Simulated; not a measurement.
# CdN2Br2H2Ge2Sr2Ga2, r2SCAN: a self-consistent calculation at fixed positions

Program: an electronic-structure code (development build), plane waves with its own PAW datasets. The cell is a stack of two films. It was generated, and needn't be a real material.

## Input

Lengths are in Å, energies in eV and positions fractional. Keys for the starting density, mixing and convergence are left out.

```yaml
crystal:
  lattice:
    - [5.501616, -0.124861, 0.154254]
    - [0.094552, -4.275603, 0.068023]
    - [0.384522, -0.22392, 13.815801]
  atoms:
    - { symbol: Cd, position: [0.753755, 0.393058, 0.242897] }
    - { symbol: "N", position: [0.480151, 0.403479, 0.360332] }
    - { symbol: "N", position: [0.993372, 0.401949, 0.121322] }
    - { symbol: Br, position: [0.988654, 0.878188, 0.339166] }
    - { symbol: Br, position: [0.529091, 0.867564, 0.129188] }
    - { symbol: H, position: [0.002809, 0.46839, 0.701635] }
    - { symbol: H, position: [0.002807, 0.967228, 0.952257] }
    - { symbol: Ge, position: [0.512802, 0.957809, 0.620095] }
    - { symbol: Ge, position: [0.524242, 0.455154, 0.863407] }
    - { symbol: Sr, position: [0.100355, 0.460421, 0.531891] }
    - { symbol: Sr, position: [0.082319, 0.916509, 0.786281] }
    - { symbol: Ga, position: [0.648324, 0.465761, 0.702979] }
    - { symbol: Ga, position: [0.635356, 0.961144, 0.94787] }
kpoints:
  mp_grid: { grid: [4, 4, 2], shift: [0.0, 0.0, 0.0] }
magnetization:
  spin_polarized: false
scf:
  occupations: { method: fermi_dirac }
  lower_state_search: "off"
hamiltonian:
  pseudopotentials: { kind: paw }
  xc: r2scan
basis:
  ecutwfc: 500
```

## Result

- Free energy: -37945.1682 eV per cell, -2918.8591 eV per atom (its zero depends on the PAW datasets)
- Energy extrapolated to zero smearing: -37944.9262 eV per cell
- Valence electrons: 120
- k-points at the start of the run: 20
- Spin: not polarised

Electrons near each atom are the smooth valence density's integral over a sphere (radii in Å: Cd 1.40, N 1.02, Br 1.40, H 0.66, Ge 1.40, Sr 1.40, Ga 1.40). The spheres may overlap, only waves up to 11 Å⁻¹ are summed, and the values aren't ionic charges.

| Atom | Electrons |
|---|---|
| Cd 1 | 18.83 |
| N 2 | 4.30 |
| N 3 | 4.26 |
| Br 4 | 6.02 |
| Br 5 | 6.02 |
| H 6 | 0.67 |
| H 7 | 0.58 |
| Ge 8 | 12.83 |
| Ge 9 | 13.06 |
| Sr 10 | 7.93 |
| Sr 11 | 8.04 |
| Ga 12 | 12.21 |
| Ga 13 | 11.87 |

Long-wave Fourier components of the smooth valence density, as its integral over the cell times exp(-iG·r), in electrons:

| h k l | d, Å | Re | Im |
|---|---|---|---|
| 0 0 1 | 13.795 | 3.20 | 11.0 |
| 0 0 2 | 6.897 | -23.1 | -1.29 |
| 1 0 0 | 5.491 | -23.9 | 30.7 |
| 1 0 1 | 5.201 | 0.86 | -7.71 |
| 1 0 -1 | 5.008 | -16.1 | 29.0 |
| 0 0 3 | 4.598 | 3.57 | 23.4 |
| 1 0 2 | 4.415 | 0.88 | -17.6 |
| 0 1 0 | 4.271 | -13.8 | -6.50 |
| 1 0 -2 | 4.186 | -2.27 | -17.6 |
| 0 1 1 | 4.115 | -4.14 | 9.72 |
| 0 1 -1 | 4.045 | 14.2 | -7.34 |
| 0 1 2 | 3.681 | 21.2 | 6.01 |
| 1 0 3 | 3.625 | -28.1 | -4.16 |
| 0 1 -2 | 3.583 | 19.8 | 12.0 |

This state isn't known to be the ground state.
